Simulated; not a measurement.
# TbBi2BrO4, PBE: a self-consistent calculation at fixed positions

Program: an electronic-structure code (development build), plane waves with its own PAW datasets. The cell is a known structure type with other elements put in, then strained and with its atoms displaced. It was generated, and needn't be a real material.

## Input

Lengths are in Å, energies in eV and positions fractional. Keys for the starting density, mixing and convergence are left out.

```yaml
crystal:
  lattice:
    - [3.756009, 0.018078, -0.03381]
    - [0.018078, 3.802838, -0.054063]
    - [-0.080185, -0.128217, 9.369082]
  atoms:
    - { symbol: Tb, position: [0.992945, 0.00916, 0.990324] }
    - { symbol: Bi, position: [0.505032, 0.465489, 0.725317] }
    - { symbol: Bi, position: [0.485403, 0.497379, 0.269364] }
    - { symbol: Br, position: [0.002951, 0.992134, 0.499363] }
    - { symbol: O, position: [0.508244, 0.006081, 0.851153] }
    - { symbol: O, position: [0.003754, 0.514995, 0.852854] }
    - { symbol: O, position: [0.477391, 0.955319, 0.152079] }
    - { symbol: O, position: [0.000151, 0.456954, 0.148591] }
kpoints:
  mp_grid: { grid: [5, 5, 2], shift: [0.0, 0.0, 0.0] }
magnetization:
  spin_polarized: false
scf:
  occupations: { method: fermi_dirac }
  lower_state_search: "off"
hamiltonian:
  pseudopotentials: { kind: paw }
  xc: pbe
basis:
  ecutwfc: 420
```

## Result

- Free energy: -39788.9612 eV per cell, -4973.6202 eV per atom (its zero depends on the PAW datasets)
- Energy extrapolated to zero smearing: -39788.6190 eV per cell
- Valence electrons: 80
- k-points at the start of the run: 26
- Spin: not polarised

Electrons near each atom are the smooth valence density's integral over a sphere (radii in Å: Tb 1.40, Bi 1.40, Br 1.40, O 0.95). The spheres may overlap, only waves up to 11 Å⁻¹ are summed, and the values aren't ionic charges.

| Atom | Electrons |
|---|---|
| Tb 1 | 17.04 |
| Bi 2 | 12.78 |
| Bi 3 | 12.87 |
| Br 4 | 6.09 |
| O 5 | 5.73 |
| O 6 | 5.72 |
| O 7 | 5.72 |
| O 8 | 5.72 |

Long-wave Fourier components of the smooth valence density, as its integral over the cell times exp(-iG·r), in electrons:

| h k l | d, Å | Re | Im |
|---|---|---|---|
| 0 0 1 | 9.365 | 21.4 | 0.85 |
| 0 0 2 | 4.683 | -7.81 | 1.24 |
| 0 1 0 | 3.802 | -1.35 | -2.47 |
| 1 0 0 | 3.756 | -1.45 | -0.62 |
| 0 1 -1 | 3.557 | 10.1 | -1.45 |
| 1 0 -1 | 3.507 | 13.8 | -0.42 |
| 0 1 1 | 3.489 | 13.3 | 0.61 |
| 1 0 1 | 3.465 | 10.2 | 1.15 |
| 0 0 3 | 3.122 | -2.25 | 2.87 |
| 0 1 -2 | 2.992 | 29.5 | -0.84 |
| 1 0 -2 | 2.955 | 29.8 | -0.75 |
| 0 1 2 | 2.912 | 27.6 | 2.91 |
| 1 0 2 | 2.905 | 28.2 | 2.84 |
| 1 1 0 | 2.684 | 10.4 | -0.03 |

This state isn't known to be the ground state.
